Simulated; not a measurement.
# LaTiO3, a composed functional: a self-consistent calculation at fixed positions

Program: an electronic-structure code (development build), plane waves with its own PAW datasets. The cell is a known structure type with other elements put in, at an estimated volume. It was generated, and needn't be a real material.

## Input

Lengths are in Å, energies in eV and positions fractional. Keys for the starting density, mixing and convergence are left out.

```yaml
crystal:
  lattice:
    - [3.89747938, 0.0, 0.0]
    - [0.0, 3.89747938, 0.0]
    - [0.0, 0.0, 3.91521404]
  atoms:
    - { symbol: La, position: [0.0, 0.0, 0.0] }
    - { symbol: Ti, position: [0.5, 0.5, 0.5], spin: 1.0 }
    - { symbol: O, position: [0.5, 0.5, 0.0] }
    - { symbol: O, position: [0.5, 0.0, 0.5] }
    - { symbol: O, position: [0.0, 0.5, 0.5] }
kpoints:
  mp_grid: { grid: [5, 5, 5], shift: [0, 0, 0] }
magnetization:
  spin_polarized: true
scf:
  occupations: { method: gaussian, width: 0.1666 }
hamiltonian:
  pseudopotentials: { kind: paw }
  xc:
    exchange: pbe
    correlation: pbe
    exx: { coeff: 0.451, omega: 0.285 }
basis:
  ecutwfc: 420
```

## Result

- Free energy: -10467.3725 eV per cell, -2093.4745 eV per atom (its zero depends on the PAW datasets)
- Energy extrapolated to zero smearing: -10467.3724 eV per cell
- Valence electrons: 41
- k-points at the start of the run: 18
- Spin: collinear
- Total spin moment of the cell: about 1.0 μB

Electrons near each atom are the smooth valence density's integral over a sphere (radii in Å: La 1.40, Ti 1.40, O 0.95). The spheres may overlap, only waves up to 11 Å⁻¹ are summed, and the values aren't ionic charges. The spin moments are the program's own, from other spheres that don't overlap.

| Atom | Electrons | Spin moment, μB |
|---|---|---|
| La 1 | 7.98 | 0.01 |
| Ti 2 | 12.24 | 0.67 |
| O 3 | 5.84 | 0.03 |
| O 4 | 5.85 | 0.00 |
| O 5 | 5.85 | 0.00 |

Long-wave Fourier components of the smooth valence density, as the integral over the cell of the density times exp(-iG·r), in electrons:

| h k l | d, Å | Re | Im |
|---|---|---|---|
| 0 0 1 | 3.915 | -8.11 | 0.00 |
| 0 1 0 | 3.897 | -8.18 | 0.00 |
| 1 0 0 | 3.897 | -8.18 | 0.00 |
| 0 1 1 | 2.762 | 5.86 | 0.00 |
| 0 1 -1 | 2.762 | 5.82 | 0.00 |
| 1 0 1 | 2.762 | 5.86 | 0.00 |
| 1 0 -1 | 2.762 | 5.82 | 0.00 |
| 1 1 0 | 2.756 | 5.73 | 0.00 |
| 1 -1 0 | 2.756 | 5.96 | 0.00 |
| 1 1 1 | 2.254 | 7.34 | 0.00 |
| 1 1 -1 | 2.254 | 7.38 | 0.00 |
| 1 -1 1 | 2.254 | 7.24 | 0.00 |
| 1 -1 -1 | 2.254 | 7.24 | 0.00 |
| 0 0 2 | 1.958 | 14.8 | 0.00 |

This state isn't known to be the ground state. A hybrid can settle in a wrong state on a partly filled d or f shell, so these values are doubtful.
